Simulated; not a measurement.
# Ni8B2Pr2, a composed functional: a self-consistent calculation at fixed positions

Program: an electronic-structure code (development build), plane waves with its own PAW datasets. The cell is a known structure type with other elements put in, at an estimated volume. It was generated, and needn't be a real material.

## Input

Lengths are in Å, energies in eV and positions fractional. Keys for the starting density, mixing and convergence are left out.

```yaml
crystal:
  lattice:
    - [5.121282, 0.0, 0.0]
    - [-2.560641, 4.435163, 0.0]
    - [0.0, 0.0, 6.892418]
  atoms:
    - { symbol: Ni, position: [0.3333, 0.6667, 0.0] }
    - { symbol: Ni, position: [0.6666, 0.3333, 0.0] }
    - { symbol: B, position: [0.3333, 0.6667, 0.5] }
    - { symbol: B, position: [0.6666, 0.3333, 0.5] }
    - { symbol: Ni, position: [0.5, 0.0, 0.286] }
    - { symbol: Ni, position: [0.5, 0.5, 0.286] }
    - { symbol: Ni, position: [0.0, 0.5, 0.286] }
    - { symbol: Ni, position: [0.0, 0.5, 0.714] }
    - { symbol: Ni, position: [0.5, 0.5, 0.714] }
    - { symbol: Ni, position: [0.5, 0.0, 0.714] }
    - { symbol: Pr, position: [0.0, 0.0, 0.0] }
    - { symbol: Pr, position: [0.0, 0.0, 0.5] }
kpoints:
  mp_grid: { grid: [4, 4, 3], shift: [0.0, 0.0, 0.0] }
magnetization:
  spin_polarized: false
scf:
  occupations: { method: fermi_dirac }
  lower_state_search: "off"
hamiltonian:
  pseudopotentials: { kind: paw }
  xc:
    exchange: { pbe: { weight: 1.0, kappa: 0.73, mu: 0.2126 } }
    correlation: pbe
basis:
  ecutwfc: 420
```

## Result

- Free energy: -60854.7232 eV per cell, -5071.2269 eV per atom (its zero depends on the PAW datasets)
- Energy extrapolated to zero smearing: -60854.2748 eV per cell
- Valence electrons: 176
- k-points at the start of the run: 14
- Spin: not polarised

Electrons near each atom are the smooth valence density's integral over a sphere (radii in Å: Ni 1.38, B 1.15, Pr 1.40). The spheres may overlap, only waves up to 11 Å⁻¹ are summed, and the values aren't ionic charges.

| Atom | Electrons |
|---|---|
| Ni 1 | 17.70 |
| Ni 2 | 17.70 |
| B 3 | 2.94 |
| B 4 | 2.94 |
| Ni 5 | 17.98 |
| Ni 6 | 17.98 |
| Ni 7 | 17.98 |
| Ni 8 | 17.98 |
| Ni 9 | 17.98 |
| Ni 10 | 17.98 |
| Pr 11 | 10.53 |
| Pr 12 | 10.49 |

Long-wave Fourier components of the smooth valence density, as its integral over the cell times exp(-iG·r), in electrons:

| h k l | d, Å | Re | Im |
|---|---|---|---|
| 0 0 1 | 6.892 | 5.94 | 0.00 |
| 0 1 0 | 4.435 | -32.1 | 0.00 |
| 1 0 0 | 4.435 | -32.2 | -0.01 |
| 1 -1 0 | 4.435 | -32.2 | -0.01 |
| 0 1 1 | 3.730 | -6.42 | 0.00 |
| 0 1 -1 | 3.730 | -6.42 | 0.00 |
| 1 0 1 | 3.730 | -6.43 | 0.00 |
| 1 0 -1 | 3.730 | -6.43 | 0.00 |
| 1 -1 1 | 3.730 | -6.43 | 0.00 |
| 1 -1 -1 | 3.730 | -6.43 | 0.00 |
| 0 0 2 | 3.446 | -32.2 | 0.00 |
| 0 1 2 | 2.721 | 18.7 | 0.00 |
| 0 1 -2 | 2.721 | 18.7 | 0.00 |
| 1 0 2 | 2.721 | 18.7 | 0.00 |

This state isn't known to be the ground state.
